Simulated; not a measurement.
# Pd4Nd2Si4, PBE: a self-consistent calculation at fixed positions

Program: an electronic-structure code (development build), plane waves with its own PAW datasets. The cell is strained, with displaced atoms. It was generated, and needn't be a real material.

## Input

Lengths are in Å, energies in eV and positions fractional. Keys for the starting density, mixing and convergence are left out.

```yaml
crystal:
  lattice:
    - [-2.134052, 6.289985, 4.915925]
    - [4.217038, 0.042106, -0.075377]
    - [2.218265, 2.24215, -5.065608]
  atoms:
    - { symbol: Pd, position: [0.375494, 0.239669, 0.87169] }
    - { symbol: Pd, position: [0.885689, 0.302561, 0.361739] }
    - { symbol: Pd, position: [0.152009, 0.740468, 0.633757] }
    - { symbol: Pd, position: [0.63976, 0.747263, 0.142422] }
    - { symbol: Nd, position: [0.013081, 0.006164, 0.962899] }
    - { symbol: Nd, position: [0.508214, 0.005647, 0.508071] }
    - { symbol: Si, position: [0.198995, 0.363619, 0.433375] }
    - { symbol: Si, position: [0.685971, 0.391686, 0.905328] }
    - { symbol: Si, position: [0.297614, 0.639439, 0.040554] }
    - { symbol: Si, position: [0.812333, 0.656188, 0.547463] }
kpoints:
  mp_grid: { grid: [3, 5, 4], shift: [0.0, 0.5, 0.0] }
magnetization:
  spin_polarized: false
scf:
  occupations: { method: fermi_dirac }
  lower_state_search: "off"
hamiltonian:
  pseudopotentials: { kind: paw }
  xc: pbe
basis:
  ecutwfc: 420
```

## Result

- Free energy: -45101.8047 eV per cell, -4510.1805 eV per atom (its zero depends on the PAW datasets)
- Energy extrapolated to zero smearing: -45101.1799 eV per cell
- Valence electrons: 116
- k-points at the start of the run: 31
- Spin: not polarised

Electrons near each atom are the smooth valence density's integral over a sphere (radii in Å: Pd 1.40, Nd 1.40, Si 1.40). The spheres may overlap, only waves up to 11 Å⁻¹ are summed, and the values aren't ionic charges.

| Atom | Electrons |
|---|---|
| Pd 1 | 17.58 |
| Pd 2 | 17.47 |
| Pd 3 | 17.62 |
| Pd 4 | 17.46 |
| Nd 5 | 11.51 |
| Nd 6 | 11.50 |
| Si 7 | 3.61 |
| Si 8 | 3.50 |
| Si 9 | 3.75 |
| Si 10 | 3.65 |

Long-wave Fourier components of the smooth valence density, as its integral over the cell times exp(-iG·r), in electrons:

| h k l | d, Å | Re | Im |
|---|---|---|---|
| 1 0 0 | 7.744 | -0.28 | -2.13 |
| 0 0 1 | 5.333 | -0.40 | 2.33 |
| 1 0 -1 | 4.986 | -40.1 | 0.87 |
| 1 0 1 | 3.970 | 18.5 | -0.90 |
| 1 -1 -1 | 3.932 | 14.7 | -1.86 |
| 2 0 0 | 3.872 | 6.01 | -1.50 |
| 0 1 0 | 3.834 | 7.46 | 0.53 |
| 0 1 1 | 3.772 | 3.93 | 4.21 |
| 1 -1 0 | 3.675 | -3.29 | -2.50 |
| 2 0 -1 | 3.566 | -0.01 | 0.64 |
| 2 -1 -1 | 3.289 | 3.10 | -3.04 |
| 1 1 0 | 3.238 | -4.48 | -3.70 |
| 1 1 1 | 3.026 | -28.6 | 6.83 |
| 2 -1 0 | 2.969 | -28.1 | 4.63 |

This state isn't known to be the ground state.
